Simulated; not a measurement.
# MnBr2, PBE0: a self-consistent calculation at fixed positions

Program: an electronic-structure code (development build), plane waves with its own PAW datasets. The cell matches entry 9009109 of the Crystallography Open Database, at 0.972 times its volume per atom.

## Input

Lengths are in Å, energies in eV and positions fractional. Keys for the starting density, mixing and convergence are left out.

```yaml
crystal:
  lattice:
    - [3.784142, 0.0, 0.0]
    - [-1.892071, 3.277166, 0.0]
    - [0.0, 0.0, 6.131895]
  atoms:
    - { symbol: Mn, position: [0.0, 0.0, 0.0], spin: 4.5 }
    - { symbol: Br, position: [0.33333, 0.66667, 0.25] }
    - { symbol: Br, position: [0.66667, 0.33333, 0.75] }
kpoints:
  mp_grid: { grid: [3, 3, 2], shift: [0, 0, 0] }
magnetization:
  spin_polarized: true
scf:
  occupations: { method: methfessel_paxton, width: 0.0114 }
hamiltonian:
  pseudopotentials: { kind: paw }
  xc: pbe0
basis:
  ecutwfc: 420
```

## Result

The hybrid ran on the mesh above. Its free energy and density were then corrected to a 6×6×3 mesh, by adding the change that a PBE run showed between the two meshes.

- Free energy: -9471.8944 eV per cell, -3157.2981 eV per atom (its zero depends on the PAW datasets)
- Valence electrons: 29
- k-points at the start of the run: 6
- Spin: collinear
- Total spin moment of the cell: about 5.0 μB

Electrons near each atom are the smooth valence density's integral over a sphere (radii in Å: Mn 1.40, Br 1.40). The spheres may overlap, only waves up to 11 Å⁻¹ are summed, and the values aren't ionic charges. The spin moments are the program's own, from other spheres that don't overlap.

| Atom | Electrons | Spin moment, μB |
|---|---|---|
| Mn 1 | 13.84 | 4.54 |
| Br 2 | 6.17 | 0.08 |
| Br 3 | 6.17 | 0.08 |

Long-wave Fourier components of the smooth valence density, as its integral over the cell times exp(-iG·r), in electrons:

| h k l | d, Å | Re | Im |
|---|---|---|---|
| 0 0 1 | 6.132 | 13.3 | 0.00 |
| 0 1 0 | 3.277 | 7.44 | 0.00 |
| 1 0 0 | 3.277 | 7.44 | 0.00 |
| 1 -1 0 | 3.277 | 7.44 | 0.00 |
| 0 0 2 | 3.066 | 4.48 | 0.00 |
| 0 1 1 | 2.890 | 14.7 | 0.00 |
| 0 1 -1 | 2.890 | 5.41 | 0.00 |
| 1 0 1 | 2.890 | 5.41 | 0.00 |
| 1 0 -1 | 2.890 | 14.7 | 0.00 |
| 1 -1 1 | 2.890 | 14.7 | 0.00 |
| 1 -1 -1 | 2.890 | 5.41 | 0.00 |
| 0 1 2 | 2.239 | 9.79 | 0.00 |
| 0 1 -2 | 2.239 | 9.64 | 0.00 |
| 1 0 2 | 2.239 | 9.64 | 0.00 |

This state isn't known to be the ground state.
